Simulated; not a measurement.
# Pt3La, a composed functional: a self-consistent calculation at fixed positions

Program: an electronic-structure code (development build), plane waves with its own PAW datasets. The cell is a known structure type with other elements put in, at an estimated volume, with no exact symmetry. It was generated, and needn't be a real material.

## Input

Lengths are in Å, energies in eV and positions fractional. Keys for the starting density, mixing and convergence are left out.

```yaml
crystal:
  lattice:
    - [4.12896075, -0.10033811, -0.00663571]
    - [-0.10033811, 4.5483655, -0.08439548]
    - [-0.00663571, -0.08439548, 4.12021237]
  atoms:
    - { symbol: Pt, position: [0.993929, 0.507493, 0.499653] }
    - { symbol: Pt, position: [0.486423, 0.004737, 0.503975] }
    - { symbol: Pt, position: [0.492768, 0.527061, 0.03485] }
    - { symbol: La, position: [0.993269, 0.990482, 0.989467] }
kpoints:
  mp_grid: { grid: [4, 4, 5], shift: [0.5, 0.0, 0.0] }
magnetization:
  spin_polarized: false
scf:
  occupations: { method: fermi_dirac }
  lower_state_search: "off"
hamiltonian:
  pseudopotentials: { kind: paw }
  xc: { exchange: { b88: 0.21, rpbe: 0.79 }, correlation: lda }
basis:
  ecutwfc: 420
```

## Result

- Free energy: -44231.8947 eV per cell, -11057.9737 eV per atom (its zero depends on the PAW datasets)
- Energy extrapolated to zero smearing: -44231.8648 eV per cell
- Valence electrons: 65
- k-points at the start of the run: 40
- Spin: not polarised

Electrons near each atom are the smooth valence density's integral over a sphere (radii in Å: Pt 1.40, La 1.40). The spheres may overlap, only waves up to 11 Å⁻¹ are summed, and the values aren't ionic charges.

| Atom | Electrons |
|---|---|
| Pt 1 | 16.96 |
| Pt 2 | 17.02 |
| Pt 3 | 16.97 |
| La 4 | 8.46 |

Long-wave Fourier components of the smooth valence density, as its integral over the cell times exp(-iG·r), in electrons:

| h k l | d, Å | Re | Im |
|---|---|---|---|
| 0 1 0 | 4.542 | -7.30 | 3.10 |
| 1 0 0 | 4.126 | -7.41 | -1.00 |
| 0 0 1 | 4.118 | -7.79 | -2.23 |
| 1 -1 0 | 3.127 | -7.13 | 0.07 |
| 0 1 -1 | 3.112 | -6.96 | -1.06 |
| 0 1 1 | 2.993 | -6.09 | 4.77 |
| 1 1 0 | 2.986 | -6.98 | -1.45 |
| 1 0 -1 | 2.921 | -6.46 | -2.08 |
| 1 0 1 | 2.908 | -6.64 | 2.46 |
| 1 -1 1 | 2.519 | 29.9 | 1.72 |
| 1 -1 -1 | 2.463 | 28.1 | 5.44 |
| 1 1 -1 | 2.451 | 28.8 | 1.51 |
| 1 1 1 | 2.385 | 27.2 | -2.23 |
| 0 2 0 | 2.271 | 25.2 | -3.58 |

This state isn't known to be the ground state.
